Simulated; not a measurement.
# Sn4Bi2, PBE: a self-consistent calculation at fixed positions

Program: an electronic-structure code (development build), plane waves with its own PAW datasets. The cell is a known structure type with other elements put in, then strained and with its atoms displaced. It was generated, and needn't be a real material.

## Input

Lengths are in Å, energies in eV and positions fractional. Keys for the starting density, mixing and convergence are left out.

```yaml
crystal:
  lattice:
    - [0.077242, 4.513644, 0.010057]
    - [4.547056, 0.077242, 1.1e-05]
    - [2.312131, 2.278503, -7.448758]
  atoms:
    - { symbol: Sn, position: [0.401851, 0.41982, 0.167485] }
    - { symbol: Sn, position: [0.17307, 0.654361, 0.687574] }
    - { symbol: Sn, position: [0.345206, 0.802578, 0.341132] }
    - { symbol: Sn, position: [0.597828, 0.551188, 0.829516] }
    - { symbol: Bi, position: [0.011695, 0.984064, 0.013262] }
    - { symbol: Bi, position: [0.717141, 0.274312, 0.515943] }
kpoints:
  mp_grid: { grid: [4, 4, 3], shift: [0.0, 0.0, 0.5] }
magnetization:
  spin_polarized: false
scf:
  occupations: { method: fermi_dirac }
  lower_state_search: "off"
hamiltonian:
  pseudopotentials: { kind: paw }
  xc: pbe
basis:
  ecutwfc: 420
```

## Result

- Free energy: -48884.7563 eV per cell, -8147.4594 eV per atom (its zero depends on the PAW datasets)
- Energy extrapolated to zero smearing: -48884.6905 eV per cell
- Valence electrons: 86
- k-points at the start of the run: 26
- Spin: not polarised

Electrons near each atom are the smooth valence density's integral over a sphere (radii in Å: Sn 1.40, Bi 1.40). The spheres may overlap, only waves up to 11 Å⁻¹ are summed, and the values aren't ionic charges.

| Atom | Electrons |
|---|---|
| Sn 1 | 12.53 |
| Sn 2 | 12.61 |
| Sn 3 | 12.51 |
| Sn 4 | 12.65 |
| Bi 5 | 12.82 |
| Bi 6 | 12.84 |

Long-wave Fourier components of the smooth valence density, as its integral over the cell times exp(-iG·r), in electrons:

| h k l | d, Å | Re | Im |
|---|---|---|---|
| 0 0 1 | 7.454 | 0.66 | 1.38 |
| 0 1 1 | 4.348 | -2.42 | -8.09 |
| 0 1 0 | 4.347 | -12.6 | 7.26 |
| 1 0 0 | 4.324 | -9.59 | -8.20 |
| 1 0 1 | 4.313 | -4.52 | 5.12 |
| 0 0 2 | 3.727 | -1.88 | -1.74 |
| 0 1 2 | 3.354 | 8.09 | -11.1 |
| 0 1 -1 | 3.354 | 7.50 | 9.97 |
| 1 0 -1 | 3.348 | 13.4 | -9.36 |
| 1 0 2 | 3.333 | 7.60 | 7.77 |
| 1 1 1 | 3.258 | -0.04 | 1.90 |
| 1 -1 0 | 3.149 | 0.35 | -2.60 |
| 1 1 0 | 2.989 | 32.7 | 2.07 |
| 1 1 2 | 2.982 | 29.1 | -2.06 |

This state isn't known to be the ground state.
